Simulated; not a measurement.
# PAm, RPBE with spin-orbit coupling: a self-consistent calculation at fixed positions

Program: an electronic-structure code (development build), plane waves with its own PAW datasets. The cell is a known structure type with other elements put in, at an estimated volume. It was generated, and needn't be a real material.

## Input

Lengths are in Å, energies in eV and positions fractional. Keys for the starting density, mixing and convergence are left out.

```yaml
crystal:
  lattice:
    - [0.0, 2.901762, 2.901762]
    - [2.901762, 0.0, 2.901762]
    - [2.901762, 2.901762, 0.0]
  atoms:
    - { symbol: P, position: [0.0, 0.0, 0.0] }
    - { symbol: Am, position: [0.5, 0.5, 0.5], spin: 6, spin_axis: [0.70711, 0.70711, 0.0] }
kpoints:
  mp_grid: { grid: [5, 5, 5], shift: [0.0, 0.0, 0.0] }
magnetization:
  noncollinear: true
  spin_orbit: true
scf:
  occupations: { method: fermi_dirac }
hamiltonian:
  pseudopotentials: { kind: paw_fr }
  xc: rpbe
basis:
  ecutwfc: 420
```

## Result

- Free energy: -16502.0576 eV per cell, -8251.0288 eV per atom (its zero depends on the PAW datasets)
- Energy extrapolated to zero smearing: -16502.0028 eV per cell
- Valence electrons: 22
- k-points at the start of the run: 27
- Spin: spinor wavefunctions
- Total spin moment of the cell: about (4.0, 4.0, 0.0) μB

Electrons near each atom are the smooth valence density's integral over a sphere (radii in Å: P 1.39, Am 1.40). The spheres may overlap, only waves up to 11 Å⁻¹ are summed, and the values aren't ionic charges. The spin moments are the program's own, under a smooth weight round each atom that overlaps its neighbours', so an atom can show some of a neighbour's spin and they needn't add up to the total.

| Atom | Electrons | Spin moment (x, y, z), μB |
|---|---|---|
| P 1 | 4.61 | -0.10, -0.10, 0.00 |
| Am 2 | 14.28 | 3.54, 3.54, 0.00 |

Long-wave Fourier components of the smooth valence density, as the integral over the cell of the density times exp(-iG·r), in electrons:

| h k l | d, Å | Re | Im |
|---|---|---|---|
| 0 1 0 | 3.351 | -7.34 | 0.00 |
| 1 0 0 | 3.351 | -7.34 | 0.00 |
| 0 0 1 | 3.351 | -7.33 | 0.00 |
| 1 1 1 | 3.351 | -7.33 | 0.00 |
| 0 1 1 | 2.902 | 9.95 | 0.00 |
| 1 0 1 | 2.902 | 9.95 | 0.00 |
| 1 1 0 | 2.902 | 9.96 | 0.00 |
| 0 1 -1 | 2.052 | 5.25 | 0.00 |
| 1 0 -1 | 2.052 | 5.25 | 0.00 |
| 1 1 2 | 2.052 | 5.21 | 0.00 |
| 1 2 1 | 2.052 | 5.25 | 0.00 |
| 1 -1 0 | 2.052 | 5.26 | 0.00 |
| 2 1 1 | 2.052 | 5.25 | 0.00 |
| 0 2 1 | 1.750 | -3.49 | 0.00 |

This state isn't known to be the ground state. An open f shell has many self-consistent states, and a run often ends in a higher one.
